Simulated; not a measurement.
# InAg2, PBEsol: a self-consistent calculation at fixed positions

Program: an electronic-structure code (development build), plane waves with its own PAW datasets. The cell is a crystal's, with a point defect. It was generated, and needn't be a real material.

## Input

Lengths are in Å, energies in eV and positions fractional. Keys for the starting density, mixing and convergence are left out.

```yaml
crystal:
  lattice:
    - [-0.011917, 3.520556, 3.542127]
    - [3.533932, -0.019898, 3.550108]
    - [3.526671, 3.521275, -0.012636]
  atoms:
    - { symbol: In, position: [0.54726, 0.529045, 0.382149] }
    - { symbol: Ag, position: [0.209974, 0.325142, 0.287985] }
    - { symbol: Ag, position: [0.82214, 0.77367, 0.675817] }
kpoints:
  mp_grid: { grid: [5, 5, 5], shift: [0.0, 0.5, 0.0] }
magnetization:
  spin_polarized: false
scf:
  occupations: { method: fermi_dirac }
  lower_state_search: "off"
hamiltonian:
  pseudopotentials: { kind: paw }
  xc: pbesol
basis:
  ecutwfc: 420
```

## Result

- Free energy: -20568.2913 eV per cell, -6856.0971 eV per atom (its zero depends on the PAW datasets)
- Energy extrapolated to zero smearing: -20568.2653 eV per cell
- Valence electrons: 51
- k-points at the start of the run: 63
- Spin: not polarised

Electrons near each atom are the smooth valence density's integral over a sphere (radii in Å: In 1.40, Ag 1.40). The spheres may overlap, only waves up to 11 Å⁻¹ are summed, and the values aren't ionic charges.

| Atom | Electrons |
|---|---|
| In 1 | 11.38 |
| Ag 2 | 17.95 |
| Ag 3 | 17.89 |

Long-wave Fourier components of the smooth valence density, as the integral over the cell of the density times exp(-iG·r), in electrons:

| h k l | d, Å | Re | Im |
|---|---|---|---|
| 0 1 0 | 4.101 | -13.8 | 3.18 |
| 0 0 1 | 4.090 | -17.2 | -7.49 |
| 1 0 0 | 4.089 | 1.45 | 1.69 |
| 1 1 1 | 4.070 | -4.34 | -3.85 |
| 1 1 0 | 3.552 | -17.6 | 7.07 |
| 0 1 1 | 3.536 | -16.6 | 9.34 |
| 1 0 1 | 3.531 | -20.3 | 3.33 |
| 0 1 -1 | 2.512 | 23.3 | -13.9 |
| 1 0 -1 | 2.508 | 19.3 | -8.95 |
| 1 -1 0 | 2.505 | 24.7 | 3.20 |
| 1 2 1 | 2.505 | 23.1 | -11.2 |
| 2 1 1 | 2.497 | 25.8 | -8.46 |
| 1 1 2 | 2.492 | 21.8 | 1.85 |
| 1 2 0 | 2.144 | -4.49 | 3.54 |

This state isn't known to be the ground state.
